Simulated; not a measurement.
# Li7Cl8, r2SCAN: a self-consistent calculation at fixed positions

Program: an electronic-structure code (development build), plane waves with its own PAW datasets. The cell is a crystal's, with a point defect. It was generated, and needn't be a real material.

## Input

Lengths are in Å, energies in eV and positions fractional. Keys for the starting density, mixing and convergence are left out.

```yaml
crystal:
  lattice:
    - [0.0, 5.12663769, 5.12663769]
    - [5.12663769, 0.0, 5.12663769]
    - [5.12663769, 5.12663769, 0.0]
  atoms:
    - { symbol: Li, position: [0.0, 0.0, 0.5] }
    - { symbol: Li, position: [0.0, 0.5, 0.0] }
    - { symbol: Li, position: [0.0, 0.5, 0.5] }
    - { symbol: Li, position: [0.5, 0.0, 0.0] }
    - { symbol: Li, position: [0.5, 0.0, 0.5] }
    - { symbol: Li, position: [0.5, 0.5, 0.0] }
    - { symbol: Li, position: [0.5, 0.5, 0.5] }
    - { symbol: Cl, position: [0.25, 0.25, 0.25] }
    - { symbol: Cl, position: [0.257543165, 0.257543165, 0.742456835], spin: 0.1667 }
    - { symbol: Cl, position: [0.257543165, 0.742456835, 0.257543165], spin: 0.1667 }
    - { symbol: Cl, position: [0.257543165, 0.742456835, 0.742456835], spin: 0.1667 }
    - { symbol: Cl, position: [0.742456835, 0.257543165, 0.257543165], spin: 0.1667 }
    - { symbol: Cl, position: [0.742456835, 0.257543165, 0.742456835], spin: 0.1667 }
    - { symbol: Cl, position: [0.742456835, 0.742456835, 0.257543165], spin: 0.1667 }
    - { symbol: Cl, position: [0.75, 0.75, 0.75] }
kpoints:
  mp_grid: { grid: [3, 3, 3], shift: [0.0, 0.0, 0.0] }
magnetization:
  spin_polarized: true
scf:
  occupations: { method: fermi_dirac }
hamiltonian:
  pseudopotentials: { kind: paw }
  xc: r2scan
basis:
  ecutwfc: 500
```

## Result

- Free energy: -10132.0874 eV per cell, -675.4725 eV per atom (its zero depends on the PAW datasets)
- Energy extrapolated to zero smearing: -10131.9564 eV per cell
- Valence electrons: 77
- k-points at the start of the run: 4
- Spin: collinear, with every site's spin moment under 0.01 μB

Electrons near each atom are the smooth valence density's integral over a sphere (radii in Å: Li 1.40, Cl 1.28). The spheres may overlap, only waves up to 11 Å⁻¹ are summed, and the values aren't ionic charges.

| Atom | Electrons |
|---|---|
| Li 1 | 2.63 |
| Li 2 | 2.63 |
| Li 3 | 2.63 |
| Li 4 | 2.63 |
| Li 5 | 2.63 |
| Li 6 | 2.63 |
| Li 7 | 2.84 |
| Cl 8 | 6.27 |
| Cl 9 | 6.22 |
| Cl 10 | 6.22 |
| Cl 11 | 6.22 |
| Cl 12 | 6.22 |
| Cl 13 | 6.22 |
| Cl 14 | 6.22 |
| Cl 15 | 6.27 |

Long-wave Fourier components of the smooth valence density, as its integral over the cell times exp(-iG·r), in electrons:

| h k l | d, Å | Re | Im |
|---|---|---|---|
| 0 0 1 | 5.920 | -4.12 | 0.00 |
| 0 1 0 | 5.920 | -4.12 | 0.00 |
| 1 0 0 | 5.920 | -4.12 | 0.00 |
| 1 1 1 | 5.920 | -4.12 | 0.00 |
| 0 1 1 | 5.127 | -2.17 | 0.00 |
| 1 0 1 | 5.127 | -2.17 | 0.00 |
| 1 1 0 | 5.127 | -2.17 | 0.00 |
| 1 2 1 | 3.625 | -1.82 | 0.00 |
| 2 1 1 | 3.625 | -1.82 | 0.00 |
| 0 1 -1 | 3.625 | -1.82 | 0.00 |
| 1 0 -1 | 3.625 | -1.82 | 0.00 |
| 1 1 2 | 3.625 | -1.82 | 0.00 |
| 1 -1 0 | 3.625 | -1.82 | 0.00 |
| 0 1 2 | 3.091 | -1.48 | 0.00 |

This state isn't known to be the ground state.
